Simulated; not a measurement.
# RbGdS2, PBE: a self-consistent calculation at fixed positions

Program: an electronic-structure code (development build), plane waves with its own PAW datasets. The cell is a known structure type with other elements put in, then strained and with its atoms displaced. It was generated, and needn't be a real material.

## Input

Lengths are in Å, energies in eV and positions fractional. Keys for the starting density, mixing and convergence are left out.

```yaml
crystal:
  lattice:
    - [4.247278, -0.009096, -0.004541]
    - [-2.131516, 3.691596, -0.014648]
    - [-0.003082, -2.49388, 7.731897]
  atoms:
    - { symbol: Rb, position: [0.984672, 0.986396, 0.997657] }
    - { symbol: Gd, position: [0.512382, 0.009066, 0.50276] }
    - { symbol: S, position: [0.232279, 0.45314, 0.692301] }
    - { symbol: S, position: [0.767337, 0.558556, 0.302928] }
kpoints:
  mp_grid: { grid: [5, 5, 3], shift: [0.5, 0.0, 0.0] }
magnetization:
  spin_polarized: false
scf:
  occupations: { method: fermi_dirac }
  lower_state_search: "off"
hamiltonian:
  pseudopotentials: { kind: paw }
  xc: pbe
basis:
  ecutwfc: 420
```

## Result

- Free energy: -14403.5734 eV per cell, -3600.8933 eV per atom (its zero depends on the PAW datasets)
- Energy extrapolated to zero smearing: -14403.1509 eV per cell
- Valence electrons: 39
- k-points at the start of the run: 38
- Spin: not polarised

Electrons near each atom are the smooth valence density's integral over a sphere (radii in Å: Rb 1.40, Gd 1.40, S 1.32). The spheres may overlap, only waves up to 11 Å⁻¹ are summed, and the values aren't ionic charges.

| Atom | Electrons |
|---|---|
| Rb 1 | 7.47 |
| Gd 2 | 15.71 |
| S 3 | 5.31 |
| S 4 | 5.28 |

Long-wave Fourier components of the smooth valence density, as its integral over the cell times exp(-iG·r), in electrons:

| h k l | d, Å | Re | Im |
|---|---|---|---|
| 0 0 1 | 7.720 | -12.2 | 0.33 |
| 0 0 2 | 3.860 | 12.1 | -0.45 |
| 0 1 -1 | 3.646 | -6.78 | 0.84 |
| 1 -1 0 | 3.640 | -5.29 | 0.38 |
| 1 0 0 | 3.625 | -6.06 | 1.43 |
| 1 -1 1 | 3.516 | 10.0 | -0.69 |
| 1 0 -1 | 3.508 | 10.1 | -0.22 |
| 0 1 0 | 3.504 | 10.3 | -0.01 |
| 0 1 -2 | 3.123 | 20.6 | -0.36 |
| 1 -1 -1 | 3.106 | 20.0 | 0.06 |
| 1 0 1 | 3.093 | 20.1 | -0.46 |
| 1 -1 2 | 2.889 | -3.93 | 0.89 |
| 1 0 -2 | 2.887 | -3.47 | 0.63 |
| 0 1 1 | 2.872 | -3.10 | 1.08 |

This state isn't known to be the ground state.
